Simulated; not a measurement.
# Os4S8, LDA: a self-consistent calculation at fixed positions

Program: an electronic-structure code (development build), plane waves with its own PAW datasets. The cell is a known structure type with other elements put in, then strained and with its atoms displaced. It was generated, and needn't be a real material.

## Input

Lengths are in Å, energies in eV and positions fractional. Keys for the starting density, mixing and convergence are left out.

```yaml
crystal:
  lattice:
    - [5.565712, -0.260138, 0.059698]
    - [-0.260138, 5.816165, -0.091135]
    - [0.059698, -0.091135, 5.523573]
  atoms:
    - { symbol: Os, position: [0.042965, 0.039743, 0.960325] }
    - { symbol: Os, position: [0.494438, 0.988943, 0.474261] }
    - { symbol: Os, position: [0.532788, 0.499692, 0.003665] }
    - { symbol: Os, position: [0.037199, 0.493085, 0.517486] }
    - { symbol: S, position: [0.379332, 0.408977, 0.352463] }
    - { symbol: S, position: [0.156531, 0.649663, 0.895256] }
    - { symbol: S, position: [0.843337, 0.087567, 0.681088] }
    - { symbol: S, position: [0.60012, 0.880482, 0.110355] }
    - { symbol: S, position: [0.619334, 0.573256, 0.637681] }
    - { symbol: S, position: [0.887088, 0.401762, 0.098339] }
    - { symbol: S, position: [0.142001, 0.824262, 0.397173] }
    - { symbol: S, position: [0.367668, 0.101152, 0.854105] }
kpoints:
  mp_grid: { grid: [3, 3, 3], shift: [0.5, 0.0, 0.5] }
magnetization:
  spin_polarized: false
scf:
  occupations: { method: fermi_dirac, width: 0.1363 }
  lower_state_search: "off"
hamiltonian:
  pseudopotentials: { kind: paw }
  xc: lda
basis:
  ecutwfc: 420
```

## Result

- Free energy: -51427.7899 eV per cell, -4285.6492 eV per atom (its zero depends on the PAW datasets)
- Energy extrapolated to zero smearing: -51427.6817 eV per cell
- Valence electrons: 112
- k-points at the start of the run: 14
- Spin: not polarised

Electrons near each atom are the smooth valence density's integral over a sphere (radii in Å: Os 1.40, S 1.32). The spheres may overlap, only waves up to 11 Å⁻¹ are summed, and the values aren't ionic charges.

| Atom | Electrons |
|---|---|
| Os 1 | 15.94 |
| Os 2 | 15.39 |
| Os 3 | 15.73 |
| Os 4 | 15.40 |
| S 5 | 5.92 |
| S 6 | 5.62 |
| S 7 | 6.09 |
| S 8 | 5.77 |
| S 9 | 5.75 |
| S 10 | 5.68 |
| S 11 | 5.95 |
| S 12 | 6.45 |

Long-wave Fourier components of the smooth valence density, as the integral over the cell of the density times exp(-iG·r), in electrons:

| h k l | d, Å | Re | Im |
|---|---|---|---|
| 0 1 0 | 5.796 | -1.80 | -0.21 |
| 1 0 0 | 5.548 | -2.62 | -5.70 |
| 0 0 1 | 5.521 | 2.13 | 4.41 |
| 1 -1 0 | 4.203 | -2.51 | 0.65 |
| 0 1 -1 | 4.060 | -1.71 | -6.46 |
| 1 0 1 | 3.952 | -0.22 | 9.05 |
| 0 1 1 | 3.937 | 2.57 | -0.81 |
| 1 0 -1 | 3.876 | 0.86 | -3.24 |
| 1 1 0 | 3.837 | 0.68 | -5.76 |
| 1 -1 1 | 3.405 | 31.9 | -0.24 |
| 1 -1 -1 | 3.286 | 30.2 | -7.36 |
| 1 1 -1 | 3.161 | 26.9 | -12.9 |
| 1 1 1 | 3.141 | 29.4 | -5.16 |
| 0 2 0 | 2.898 | 37.0 | -2.15 |

This state isn't known to be the ground state.
